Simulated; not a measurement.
# RuZrF5, r2SCAN with spin-orbit coupling: a self-consistent calculation at fixed positions

Program: an electronic-structure code (development build), plane waves with its own PAW datasets. The cell is a crystal's, with a point defect. It was generated, and needn't be a real material.

## Input

Lengths are in Å, energies in eV and positions fractional. Keys for the starting density, mixing and convergence are left out.

```yaml
crystal:
  lattice:
    - [-0.007761, 4.050422, 3.916218]
    - [4.026631, -0.067248, 3.975704]
    - [3.968411, 4.051689, -0.009028]
  atoms:
    - { symbol: Ru, position: [0.986235, 0.987381, 0.996342], spin: 2, spin_axis: [0.69973, 0.71441, -0.00159] }
    - { symbol: Zr, position: [0.536368, 0.502898, 0.501584] }
    - { symbol: F, position: [0.750758, 0.275908, 0.231958] }
    - { symbol: F, position: [0.277142, 0.729261, 0.240905] }
    - { symbol: F, position: [0.275011, 0.753041, 0.74959] }
    - { symbol: F, position: [0.729991, 0.244317, 0.74531] }
    - { symbol: F, position: [0.766682, 0.742112, 0.227943] }
kpoints:
  mp_grid: { grid: [4, 4, 4], shift: [0.5, 0.0, 0.0] }
magnetization:
  noncollinear: true
  spin_orbit: true
scf:
  occupations: { method: gaussian, width: 0.0451 }
hamiltonian:
  pseudopotentials: { kind: paw_fr }
  xc: r2scan
basis:
  ecutwfc: 500
```

## Result

- Free energy: -14124.3487 eV per cell, -2017.7641 eV per atom (its zero depends on the PAW datasets)
- Energy extrapolated to zero smearing: -14124.3487 eV per cell
- Valence electrons: 63
- k-points at the start of the run: 64
- Spin: spinor wavefunctions
- Total spin moment of the cell: about (0.7, 0.7, 0.0) μB

Electrons near each atom are the smooth valence density's integral over a sphere (radii in Å: Ru 1.40, Zr 1.40, F 0.96). The spheres may overlap, only waves up to 11 Å⁻¹ are summed, and the values aren't ionic charges. The spin moments are the program's own, under a smooth weight round each atom that overlaps its neighbours', so an atom can show some of a neighbour's spin and they needn't add up to the total.

| Atom | Electrons | Spin moment (x, y, z), μB |
|---|---|---|
| Ru 1 | 15.41 | 0.26, 0.27, 0.00 |
| Zr 2 | 10.84 | 0.05, 0.05, 0.00 |
| F 3 | 6.78 | 0.02, 0.02, 0.00 |
| F 4 | 6.74 | 0.01, 0.01, 0.00 |
| F 5 | 6.82 | 0.02, 0.02, 0.00 |
| F 6 | 6.86 | 0.02, 0.02, 0.00 |
| F 7 | 6.93 | 0.06, 0.06, 0.00 |

Long-wave Fourier components of the smooth valence density, as its integral over the cell times exp(-iG·r), in electrons:

| h k l | d, Å | Re | Im |
|---|---|---|---|
| 0 1 0 | 4.703 | 2.50 | 7.54 |
| 0 0 1 | 4.613 | 6.13 | -5.93 |
| 1 0 0 | 4.610 | 2.35 | 9.24 |
| 1 1 1 | 4.600 | 3.55 | 10.3 |
| 1 0 1 | 4.084 | 25.4 | -0.77 |
| 0 1 1 | 4.001 | 25.1 | 4.12 |
| 1 1 0 | 3.950 | 36.8 | -1.05 |
| 1 -1 0 | 2.881 | -0.93 | -0.91 |
| 0 1 -1 | 2.863 | 9.21 | -1.14 |
| 1 1 2 | 2.835 | -1.61 | 0.70 |
| 1 2 1 | 2.829 | 8.80 | 4.26 |
| 2 1 1 | 2.816 | 8.28 | -2.95 |
| 1 0 -1 | 2.793 | 9.04 | 1.36 |
| 1 -1 1 | 2.476 | 3.26 | -3.81 |

This state isn't known to be the ground state.
